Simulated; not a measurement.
# As2CaZn2, PBE: a self-consistent calculation at fixed positions

Program: an electronic-structure code (development build), plane waves with its own PAW datasets. The cell is a slab in vacuum. It was generated, and needn't be a real material.

## Input

Lengths are in Å, energies in eV and positions fractional. Keys for the starting density, mixing and convergence are left out.

```yaml
crystal:
  lattice:
    - [4.195043, 0.0, 0.0]
    - [-0.164595, -7.037118, 0.0]
    - [0.0, 0.0, 21.21040759]
  atoms:
    - { symbol: As, position: [0.763569, 0.250411, 0.44212097] }
    - { symbol: As, position: [0.787746, 0.736591, 0.55383725] }
    - { symbol: Ca, position: [0.269049, 0.012352, 0.50046951] }
    - { symbol: Zn, position: [0.751824, 0.626196, 0.44331195] }
    - { symbol: Zn, position: [0.776159, 0.359245, 0.55787903] }
kpoints:
  mp_grid: { grid: [4, 3, 1], shift: [0.5, 0.0, 0.0] }
magnetization:
  spin_polarized: false
scf:
  occupations: { method: fermi_dirac }
hamiltonian:
  pseudopotentials: { kind: paw }
  xc: pbe
basis:
  ecutwfc: 420
efield:
  axis: 3
  dipole_correction: true
```

## Result

- Free energy: -18166.1970 eV per cell, -3633.2394 eV per atom (its zero depends on the PAW datasets)
- Energy extrapolated to zero smearing: -18166.1420 eV per cell
- Valence electrons: 64
- k-points at the start of the run: 6
- Spin: not polarised

Electrons near each atom are the smooth valence density's integral over a sphere (radii in Å: As 1.40, Ca 1.40, Zn 1.40). The spheres may overlap, only waves up to 11 Å⁻¹ are summed, and the values aren't ionic charges.

| Atom | Electrons |
|---|---|
| As 1 | 13.91 |
| As 2 | 13.90 |
| Ca 3 | 8.38 |
| Zn 4 | 10.99 |
| Zn 5 | 10.97 |

Long-wave Fourier components of the smooth valence density, as its integral over the cell times exp(-iG·r), in electrons:

| h k l | d, Å | Re | Im |
|---|---|---|---|
| 0 0 1 | 21.210 | -60.0 | -0.24 |
| 0 0 2 | 10.605 | 48.8 | 0.38 |
| 0 0 3 | 7.070 | -32.8 | -0.33 |
| 0 1 0 | 7.037 | -7.39 | -1.41 |
| 0 1 1 | 6.679 | 2.53 | 1.06 |
| 0 1 -1 | 6.679 | 10.2 | 1.34 |
| 0 1 2 | 5.864 | 3.44 | -0.41 |
| 0 1 -2 | 5.864 | -10.5 | -0.89 |
| 0 0 4 | 5.303 | 15.1 | 0.10 |
| 0 1 3 | 4.988 | -9.46 | -0.36 |
| 0 1 -3 | 4.988 | 8.44 | 0.20 |
| 0 0 5 | 4.242 | 1.48 | 0.28 |
| 0 1 4 | 4.235 | 14.6 | 1.04 |
| 0 1 -4 | 4.235 | -4.48 | 0.54 |

This state isn't known to be the ground state.
